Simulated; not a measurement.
# VO3La, HSE06: a self-consistent calculation at fixed positions

Program: an electronic-structure code (development build), plane waves with its own PAW datasets. The cell is a known structure type with other elements put in, at an estimated volume. It was generated, and needn't be a real material.

## Input

Lengths are in Å, energies in eV and positions fractional. Keys for the starting density, mixing and convergence are left out.

```yaml
crystal:
  lattice:
    - [3.889673, 0.0, 0.0]
    - [0.0, 3.889673, 0.0]
    - [0.0, 0.0, 3.889673]
  atoms:
    - { symbol: V, position: [0.5, 0.5, 0.5], spin: 2.0 }
    - { symbol: O, position: [0.5, 0.5, 0.0] }
    - { symbol: O, position: [0.0, 0.5, 0.5] }
    - { symbol: O, position: [0.5, 0.0, 0.5] }
    - { symbol: La, position: [0.0, 0.0, 0.0] }
kpoints:
  mp_grid: { grid: [5, 5, 5], shift: [0, 0, 0] }
magnetization:
  spin_polarized: true
scf:
  occupations: { method: cold, width: 0.0524 }
hamiltonian:
  pseudopotentials: { kind: paw }
  xc: hse06
basis:
  ecutwfc: 420
```

## Result

- Free energy: -10875.1961 eV per cell, -2175.0392 eV per atom (its zero depends on the PAW datasets)
- Energy extrapolated to zero smearing: -10875.1961 eV per cell
- Valence electrons: 42
- k-points at the start of the run: 10
- Spin: collinear
- Total spin moment of the cell: about 2.0 μB

Electrons near each atom are the smooth valence density's integral over a sphere (radii in Å: V 1.40, O 0.95, La 1.40). The spheres may overlap, only waves up to 11 Å⁻¹ are summed, and the values aren't ionic charges. The spin moments are the program's own, from other spheres that don't overlap.

| Atom | Electrons | Spin moment, μB |
|---|---|---|
| V 1 | 13.40 | 1.46 |
| O 2 | 5.80 | 0.02 |
| O 3 | 5.80 | 0.02 |
| O 4 | 5.80 | 0.02 |
| La 5 | 8.03 | 0.02 |

Long-wave Fourier components of the smooth valence density, as the integral over the cell of the density times exp(-iG·r), in electrons:

| h k l | d, Å | Re | Im |
|---|---|---|---|
| 0 0 1 | 3.890 | -9.13 | 0.00 |
| 0 1 0 | 3.890 | -9.13 | 0.00 |
| 1 0 0 | 3.890 | -9.13 | 0.00 |
| 0 1 1 | 2.750 | 6.80 | 0.00 |
| 0 1 -1 | 2.750 | 6.91 | 0.00 |
| 1 0 1 | 2.750 | 6.80 | 0.00 |
| 1 0 -1 | 2.750 | 6.91 | 0.00 |
| 1 1 0 | 2.750 | 6.91 | 0.00 |
| 1 -1 0 | 2.750 | 6.80 | 0.00 |
| 1 1 1 | 2.246 | 6.27 | 0.00 |
| 1 1 -1 | 2.246 | 6.18 | 0.00 |
| 1 -1 1 | 2.246 | 6.27 | 0.00 |
| 1 -1 -1 | 2.246 | 6.27 | 0.00 |
| 0 0 2 | 1.945 | 15.5 | 0.00 |

This state isn't known to be the ground state. A hybrid can settle in a wrong state on a partly filled d or f shell, so these values are doubtful.
